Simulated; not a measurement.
# Co4As8, a composed functional: a self-consistent calculation at fixed positions

Program: an electronic-structure code (development build), plane waves with its own PAW datasets. The cell matches entry 9012077 of the Crystallography Open Database, at 1.006 times its volume per atom.

## Input

Lengths are in Å, energies in eV and positions fractional. Keys for the starting density, mixing and convergence are left out.

```yaml
crystal:
  lattice:
    - [5.98363782, 0.0, 0.0]
    - [0.0, 5.87141956, 0.0]
    - [-2.66241824, 0.0, 5.29707249]
  atoms:
    - { symbol: Co, position: [0.273, 0.011, 0.283] }
    - { symbol: Co, position: [0.727, 0.511, 0.217] }
    - { symbol: Co, position: [0.727, 0.989, 0.717] }
    - { symbol: Co, position: [0.273, 0.489, 0.783] }
    - { symbol: As, position: [0.344, 0.369, 0.176] }
    - { symbol: As, position: [0.656, 0.869, 0.324] }
    - { symbol: As, position: [0.656, 0.631, 0.824] }
    - { symbol: As, position: [0.344, 0.131, 0.676] }
    - { symbol: As, position: [0.155, 0.635, 0.363] }
    - { symbol: As, position: [0.845, 0.135, 0.137] }
    - { symbol: As, position: [0.845, 0.365, 0.637] }
    - { symbol: As, position: [0.155, 0.865, 0.863] }
kpoints:
  mp_grid: { grid: [4, 3, 4], shift: [0.5, 0.5, 0.0] }
magnetization:
  spin_polarized: false
scf:
  occupations: { method: cold, width: 0.1499 }
  lower_state_search: "off"
hamiltonian:
  pseudopotentials: { kind: paw }
  xc: { exchange: rpbe, correlation: lyp }
basis:
  ecutwfc: 420
```

## Result

- Free energy: -59422.2687 eV per cell, -4951.8557 eV per atom (its zero depends on the PAW datasets)
- Energy extrapolated to zero smearing: -59422.2687 eV per cell
- Valence electrons: 188
- k-points at the start of the run: 16
- Spin: not polarised

Electrons near each atom are the smooth valence density's integral over a sphere (radii in Å: Co 1.39, As 1.40). The spheres may overlap, only waves up to 11 Å⁻¹ are summed, and the values aren't ionic charges.

| Atom | Electrons |
|---|---|
| Co 1 | 17.26 |
| Co 2 | 17.26 |
| Co 3 | 17.26 |
| Co 4 | 17.26 |
| As 5 | 14.33 |
| As 6 | 14.33 |
| As 7 | 14.33 |
| As 8 | 14.33 |
| As 9 | 14.20 |
| As 10 | 14.20 |
| As 11 | 14.20 |
| As 12 | 14.20 |

Long-wave Fourier components of the smooth valence density, as its integral over the cell times exp(-iG·r), in electrons:

| h k l | d, Å | Re | Im |
|---|---|---|---|
| 1 0 0 | 5.346 | -8.55 | 0.00 |
| 1 1 0 | 3.953 | -3.35 | 0.00 |
| 1 -1 0 | 3.953 | 3.35 | 0.00 |
| 0 1 1 | 3.933 | -5.76 | 0.00 |
| 0 1 -1 | 3.933 | -5.76 | 0.00 |
| 1 1 -1 | 3.837 | 32.7 | 0.00 |
| 1 -1 -1 | 3.837 | 32.7 | 0.00 |
| 1 0 -2 | 2.960 | -9.60 | 0.00 |
| 0 2 0 | 2.936 | 41.6 | 0.00 |
| 1 1 1 | 2.759 | 5.28 | 0.00 |
| 1 -1 1 | 2.759 | 5.28 | 0.00 |
| 2 0 0 | 2.673 | -73.5 | 0.00 |
| 2 1 -1 | 2.662 | -1.86 | 0.00 |
| 2 -1 -1 | 2.662 | -1.86 | 0.00 |

This state isn't known to be the ground state.
